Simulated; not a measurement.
# BaGe2Ni2O8, a composed functional: a self-consistent calculation at fixed positions

Program: an electronic-structure code (development build), plane waves with its own PAW datasets. The cell is a known structure type with other elements put in, then strained and with its atoms displaced. It was generated, and needn't be a real material.

## Input

Lengths are in Å, energies in eV and positions fractional. Keys for the starting density, mixing and convergence are left out.

```yaml
crystal:
  lattice:
    - [5.065729, 0.054556, -0.065537]
    - [-2.485618, 3.964995, 0.073854]
    - [-2.621419, 1.378982, 7.748186]
  atoms:
    - { symbol: Ba, position: [0.998972, 0.012565, 0.995354] }
    - { symbol: Ge, position: [0.437535, 0.575598, 0.282856] }
    - { symbol: Ge, position: [0.581391, 0.417276, 0.723617] }
    - { symbol: Ni, position: [0.161411, 0.833079, 0.498026] }
    - { symbol: Ni, position: [0.82542, 0.155453, 0.498682] }
    - { symbol: O, position: [0.345552, 0.643322, 0.063362] }
    - { symbol: O, position: [0.636468, 0.352453, 0.932279] }
    - { symbol: O, position: [0.454642, 0.214119, 0.343887] }
    - { symbol: O, position: [0.779471, 0.880942, 0.340126] }
    - { symbol: O, position: [0.11302, 0.550122, 0.334552] }
    - { symbol: O, position: [0.557723, 0.792922, 0.655426] }
    - { symbol: O, position: [0.213375, 0.099777, 0.663285] }
    - { symbol: O, position: [0.884787, 0.439551, 0.65781] }
kpoints:
  mp_grid: { grid: [4, 5, 3], shift: [0.0, 0.5, 0.0] }
magnetization:
  spin_polarized: false
scf:
  occupations: { method: fermi_dirac }
  lower_state_search: "off"
hamiltonian:
  pseudopotentials: { kind: paw }
  xc: { exchange: r2scan, correlation: pbe }
basis:
  ecutwfc: 500
```

## Result

- Free energy: -30805.9405 eV per cell, -2369.6877 eV per atom (its zero depends on the PAW datasets)
- Energy extrapolated to zero smearing: -30805.7758 eV per cell
- Valence electrons: 122
- k-points at the start of the run: 31
- Spin: not polarised

Electrons near each atom are the smooth valence density's integral over a sphere (radii in Å: Ba 1.40, Ge 1.40, Ni 1.38, O 0.95). The spheres may overlap, only waves up to 11 Å⁻¹ are summed, and the values aren't ionic charges.

| Atom | Electrons |
|---|---|
| Ba 1 | 7.32 |
| Ge 2 | 16.20 |
| Ge 3 | 15.92 |
| Ni 4 | 17.85 |
| Ni 5 | 17.96 |
| O 6 | 5.78 |
| O 7 | 5.86 |
| O 8 | 5.89 |
| O 9 | 5.92 |
| O 10 | 5.74 |
| O 11 | 5.81 |
| O 12 | 5.80 |
| O 13 | 5.79 |

Long-wave Fourier components of the smooth valence density, as its integral over the cell times exp(-iG·r), in electrons:

| h k l | d, Å | Re | Im |
|---|---|---|---|
| 0 0 1 | 7.699 | -38.4 | 0.03 |
| 1 0 0 | 4.238 | -5.75 | 1.94 |
| 1 -1 -1 | 4.187 | -6.32 | 1.28 |
| 1 0 -1 | 4.062 | 1.01 | -1.88 |
| 1 -1 0 | 3.931 | -0.14 | -0.85 |
| 0 1 0 | 3.919 | -3.68 | -0.22 |
| 0 0 2 | 3.849 | 8.92 | 1.78 |
| 0 1 1 | 3.796 | -0.08 | -0.30 |
| 1 -1 -2 | 3.469 | -23.2 | 0.00 |
| 1 0 1 | 3.440 | -23.4 | -1.04 |
| 0 1 -1 | 3.252 | -26.0 | -1.84 |
| 1 0 -2 | 3.174 | 31.4 | 0.54 |
| 1 -1 1 | 3.070 | 31.5 | -0.61 |
| 0 1 2 | 3.051 | 31.6 | 0.22 |

This state isn't known to be the ground state.
